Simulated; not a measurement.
# P2ZrH2O6, a composed functional: a self-consistent calculation at fixed positions

Program: an electronic-structure code (development build), plane waves with its own PAW datasets. The cell is strained, with displaced atoms. It was generated, and needn't be a real material.

## Input

Lengths are in Å, energies in eV and positions fractional. Keys for the starting density, mixing and convergence are left out.

```yaml
crystal:
  lattice:
    - [5.087529, 0.002383, 0.018145]
    - [-2.5417, 4.619566, 0.012356]
    - [0.018684, 0.025479, 5.439413]
  atoms:
    - { symbol: P, position: [0.346202, 0.672967, 0.297456] }
    - { symbol: P, position: [0.667443, 0.333688, 0.705038] }
    - { symbol: Zr, position: [0.013431, 0.004834, 0.992354] }
    - { symbol: H, position: [0.333841, 0.668343, 0.555563] }
    - { symbol: H, position: [0.675198, 0.337235, 0.447308] }
    - { symbol: O, position: [0.184963, 0.821039, 0.208499] }
    - { symbol: O, position: [0.179602, 0.348076, 0.207738] }
    - { symbol: O, position: [0.634814, 0.812195, 0.217206] }
    - { symbol: O, position: [0.829491, 0.168231, 0.780905] }
    - { symbol: O, position: [0.815737, 0.640819, 0.794862] }
    - { symbol: O, position: [0.357017, 0.180406, 0.785792] }
kpoints:
  mp_grid: { grid: [4, 4, 4], shift: [0.0, 0.5, 0.0] }
magnetization:
  spin_polarized: false
scf:
  occupations: { method: fermi_dirac }
  lower_state_search: "off"
hamiltonian:
  pseudopotentials: { kind: paw }
  xc: { exchange: { b88: 0.29, rpbe: 0.71 }, correlation: pbe }
basis:
  ecutwfc: 420
```

## Result

- Free energy: -9162.5413 eV per cell, -832.9583 eV per atom (its zero depends on the PAW datasets)
- Energy extrapolated to zero smearing: -9162.5413 eV per cell
- Valence electrons: 60
- k-points at the start of the run: 32
- Spin: not polarised

Electrons near each atom are the smooth valence density's integral over a sphere (radii in Å: P 1.39, Zr 1.40, H 0.66, O 0.95). The spheres may overlap, only waves up to 11 Å⁻¹ are summed, and the values aren't ionic charges.

| Atom | Electrons |
|---|---|
| P 1 | 9.99 |
| P 2 | 9.45 |
| Zr 3 | 11.02 |
| H 4 | 0.79 |
| H 5 | 0.79 |
| O 6 | 6.08 |
| O 7 | 5.94 |
| O 8 | 6.18 |
| O 9 | 6.03 |
| O 10 | 6.01 |
| O 11 | 6.13 |

Long-wave Fourier components of the smooth valence density, as its integral over the cell times exp(-iG·r), in electrons:

| h k l | d, Å | Re | Im |
|---|---|---|---|
| 0 0 1 | 5.439 | 13.4 | 0.43 |
| 0 1 0 | 4.621 | 7.44 | -0.11 |
| 1 0 0 | 4.458 | 6.63 | -0.89 |
| 1 -1 0 | 4.455 | 8.05 | 0.09 |
| 0 1 1 | 3.538 | 21.4 | 0.50 |
| 0 1 -1 | 3.505 | -4.51 | -0.51 |
| 1 0 1 | 3.466 | -3.95 | -0.01 |
| 1 -1 1 | 3.449 | 21.1 | -0.09 |
| 1 -1 -1 | 3.444 | -3.37 | -1.36 |
| 1 0 -1 | 3.430 | 21.3 | -1.89 |
| 0 0 2 | 2.720 | -18.2 | 0.26 |
| 1 1 0 | 2.636 | 0.75 | -1.74 |
| 1 -2 0 | 2.634 | 0.56 | 1.13 |
| 2 -1 0 | 2.544 | 0.33 | -0.15 |

This state isn't known to be the ground state.
